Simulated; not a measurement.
# Y2Se6Ag2Ba2, a composed functional: a self-consistent calculation at fixed positions

Program: an electronic-structure code (development build), plane waves with its own PAW datasets. The cell is strained, with displaced atoms. It was generated, and needn't be a real material.

## Input

Lengths are in Å, energies in eV and positions fractional. Keys for the starting density, mixing and convergence are left out.

```yaml
crystal:
  lattice:
    - [4.183264, -0.006324, -0.00478]
    - [2.102097, -6.933255, 0.053854]
    - [0.011993, 0.085276, -10.449456]
  atoms:
    - { symbol: "Y", position: [0.979271, 0.018526, 0.00832] }
    - { symbol: "Y", position: [0.960278, 0.017419, 0.516255] }
    - { symbol: Se, position: [0.611531, 0.734492, 0.936075] }
    - { symbol: Se, position: [0.333341, 0.269343, 0.463573] }
    - { symbol: Se, position: [0.36846, 0.282947, 0.075992] }
    - { symbol: Se, position: [0.623272, 0.720185, 0.55467] }
    - { symbol: Ag, position: [0.579404, 0.950628, 0.752403] }
    - { symbol: Ag, position: [0.443352, 0.097084, 0.265997] }
    - { symbol: Se, position: [0.10608, 0.826696, 0.261104] }
    - { symbol: Se, position: [0.927223, 0.141069, 0.756521] }
    - { symbol: Ba, position: [0.221484, 0.509058, 0.760166] }
    - { symbol: Ba, position: [0.702454, 0.512452, 0.265899] }
kpoints:
  mp_grid: { grid: [5, 3, 2], shift: [0.5, 0.0, 0.5] }
magnetization:
  spin_polarized: false
scf:
  occupations: { method: fermi_dirac }
  lower_state_search: "off"
hamiltonian:
  pseudopotentials: { kind: paw }
  xc:
    exchange: { pbe: { weight: 1.0, kappa: 0.679, mu: 0.1789 } }
    correlation: pbe
basis:
  ecutwfc: 420
```

## Result

- Free energy: -67266.5637 eV per cell, -5605.5470 eV per atom (its zero depends on the PAW datasets)
- Energy extrapolated to zero smearing: -67266.5636 eV per cell
- Valence electrons: 176
- k-points at the start of the run: 15
- Spin: not polarised

Electrons near each atom are the smooth valence density's integral over a sphere (radii in Å: Y 1.40, Se 1.40, Ag 1.40, Ba 1.40). The spheres may overlap, only waves up to 11 Å⁻¹ are summed, and the values aren't ionic charges.

| Atom | Electrons |
|---|---|
| Y 1 | 8.80 |
| Y 2 | 8.91 |
| Se 3 | 15.14 |
| Se 4 | 15.24 |
| Se 5 | 15.21 |
| Se 6 | 15.08 |
| Ag 7 | 18.41 |
| Ag 8 | 18.30 |
| Se 9 | 15.15 |
| Se 10 | 15.41 |
| Ba 11 | 7.37 |
| Ba 12 | 7.41 |

Long-wave Fourier components of the smooth valence density, as its integral over the cell times exp(-iG·r), in electrons:

| h k l | d, Å | Re | Im |
|---|---|---|---|
| 0 0 1 | 10.448 | -3.97 | 1.26 |
| 0 1 0 | 6.929 | 40.7 | -3.83 |
| 0 1 -1 | 5.819 | 10.1 | -4.54 |
| 0 1 1 | 5.732 | -11.4 | 6.28 |
| 0 0 2 | 5.224 | -16.0 | 2.44 |
| 0 1 -2 | 4.205 | -16.4 | -2.45 |
| 0 1 2 | 4.139 | -27.3 | 2.77 |
| 1 1 0 | 4.008 | -23.6 | 4.54 |
| 1 0 0 | 4.001 | -26.7 | -1.11 |
| 1 0 1 | 3.745 | -29.1 | 4.73 |
| 1 1 -1 | 3.745 | -11.4 | 2.22 |
| 1 1 1 | 3.739 | 19.5 | -0.02 |
| 1 0 -1 | 3.728 | 28.0 | -1.91 |
| 0 0 3 | 3.483 | -4.32 | 2.09 |

This state isn't known to be the ground state.
